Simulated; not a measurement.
# Ni2Ga2, a composed functional: a self-consistent calculation at fixed positions

Program: an electronic-structure code (development build), plane waves with its own PAW datasets. The cell is a known structure type with other elements put in, then strained and with its atoms displaced. It was generated, and needn't be a real material.

## Input

Lengths are in Å, energies in eV and positions fractional. Keys for the starting density, mixing and convergence are left out.

```yaml
crystal:
  lattice:
    - [3.566397, -0.040866, 0.036693]
    - [1.834864, -4.495499, 0.12076]
    - [-0.037207, 0.082142, -3.590354]
  atoms:
    - { symbol: Ni, position: [0.148427, 0.704054, 0.758625] }
    - { symbol: Ni, position: [0.852273, 0.302088, 0.257197] }
    - { symbol: Ga, position: [0.441096, 0.12221, 0.741608] }
    - { symbol: Ga, position: [0.561063, 0.876656, 0.254085] }
kpoints:
  mp_grid: { grid: [6, 4, 5], shift: [0.0, 0.0, 0.5] }
magnetization:
  spin_polarized: false
scf:
  occupations: { method: gaussian, width: 0.0408 }
  lower_state_search: "off"
hamiltonian:
  pseudopotentials: { kind: paw }
  xc: { exchange: pbe, correlation: none }
basis:
  ecutwfc: 420
```

## Result

- Free energy: -19088.6196 eV per cell, -4772.1549 eV per atom (its zero depends on the PAW datasets)
- Energy extrapolated to zero smearing: -19088.6185 eV per cell
- Valence electrons: 62
- k-points at the start of the run: 62
- Spin: not polarised

Electrons near each atom are the smooth valence density's integral over a sphere (radii in Å: Ni 1.38, Ga 1.40). The spheres may overlap, only waves up to 11 Å⁻¹ are summed, and the values aren't ionic charges.

| Atom | Electrons |
|---|---|
| Ni 1 | 17.52 |
| Ni 2 | 17.51 |
| Ga 3 | 12.81 |
| Ga 4 | 12.81 |

Long-wave Fourier components of the smooth valence density, as the integral over the cell of the density times exp(-iG·r), in electrons:

| h k l | d, Å | Re | Im |
|---|---|---|---|
| 0 1 0 | 4.471 | 5.95 | 0.24 |
| 0 0 1 | 3.587 | -0.65 | -0.02 |
| 1 1 0 | 3.337 | -1.09 | -0.30 |
| 1 0 0 | 3.287 | -0.76 | 0.08 |
| 0 1 -1 | 2.862 | 12.5 | 0.90 |
| 0 1 1 | 2.738 | -13.3 | 1.92 |
| 1 1 -1 | 2.488 | 26.8 | 0.45 |
| 1 0 -1 | 2.425 | -24.5 | -0.81 |
| 1 0 1 | 2.421 | 25.8 | -0.96 |
| 1 1 1 | 2.401 | -24.8 | 1.33 |
| 1 2 0 | 2.312 | -28.3 | 0.91 |
| 1 -1 0 | 2.262 | -28.0 | -0.31 |
| 0 2 0 | 2.235 | -18.1 | 0.73 |
| 1 2 -1 | 1.987 | 19.2 | -0.11 |

This state isn't known to be the ground state. Spin polarisation was switched off, and a magnetic state may lie much lower.
